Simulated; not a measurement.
# O2HgCs2, r2SCAN with spin-orbit coupling: a self-consistent calculation at fixed positions

Program: an electronic-structure code (development build), plane waves with its own PAW datasets. The cell is strained, with displaced atoms. It was generated, and needn't be a real material.

## Input

Lengths are in Å, energies in eV and positions fractional. Keys for the starting density, mixing and convergence are left out.

```yaml
crystal:
  lattice:
    - [0.015357, 4.447059, -0.053803]
    - [4.414742, 0.015357, 0.018904]
    - [2.183522, 2.320941, -7.397464]
  atoms:
    - { symbol: O, position: [0.13297, 0.112899, 0.72698] }
    - { symbol: O, position: [0.856861, 0.896123, 0.27087] }
    - { symbol: Hg, position: [0.999498, 2.0e-06, 0.988767] }
    - { symbol: Cs, position: [0.328531, 0.33387, 0.321842] }
    - { symbol: Cs, position: [0.67345, 0.633326, 0.687784] }
kpoints:
  mp_grid: { grid: [4, 4, 3], shift: [0.5, 0.0, 0.5] }
magnetization:
  noncollinear: true
  spin_orbit: true
scf:
  occupations: { method: fermi_dirac }
hamiltonian:
  pseudopotentials: { kind: paw_fr }
  xc: r2scan
basis:
  ecutwfc: 500
```

## Result

- Free energy: -26286.6493 eV per cell, -5257.3299 eV per atom (its zero depends on the PAW datasets)
- Energy extrapolated to zero smearing: -26286.6493 eV per cell
- Valence electrons: 50
- k-points at the start of the run: 24
- Spin: spinor wavefunctions, with every site's spin moment under 0.01 μB

Electrons near each atom are the smooth valence density's integral over a sphere (radii in Å: O 0.95, Hg 1.40, Cs 1.40). The spheres may overlap, only waves up to 11 Å⁻¹ are summed, and the values aren't ionic charges.

| Atom | Electrons |
|---|---|
| O 1 | 5.61 |
| O 2 | 5.53 |
| Hg 3 | 18.81 |
| Cs 4 | 6.69 |
| Cs 5 | 6.69 |

Long-wave Fourier components of the smooth valence density, as the integral over the cell of the density times exp(-iG·r), in electrons:

| h k l | d, Å | Re | Im |
|---|---|---|---|
| 0 0 1 | 7.378 | 10.6 | 1.40 |
| 1 0 1 | 4.286 | 16.6 | 1.65 |
| 0 1 0 | 4.239 | 18.0 | -0.84 |
| 1 0 0 | 4.229 | 17.8 | 0.30 |
| 0 1 1 | 4.219 | 16.1 | 0.61 |
| 0 0 2 | 3.689 | -1.51 | 2.22 |
| 1 0 2 | 3.339 | 12.3 | 1.09 |
| 0 1 -1 | 3.300 | 13.2 | 0.23 |
| 0 1 2 | 3.271 | 11.3 | 2.27 |
| 1 0 -1 | 3.259 | 12.1 | -0.91 |
| 1 1 1 | 3.144 | 28.6 | 1.49 |
| 1 -1 0 | 3.122 | 28.3 | -0.10 |
| 1 1 2 | 2.904 | 7.22 | 1.63 |
| 1 -1 1 | 2.899 | 10.9 | 1.14 |

This state isn't known to be the ground state.
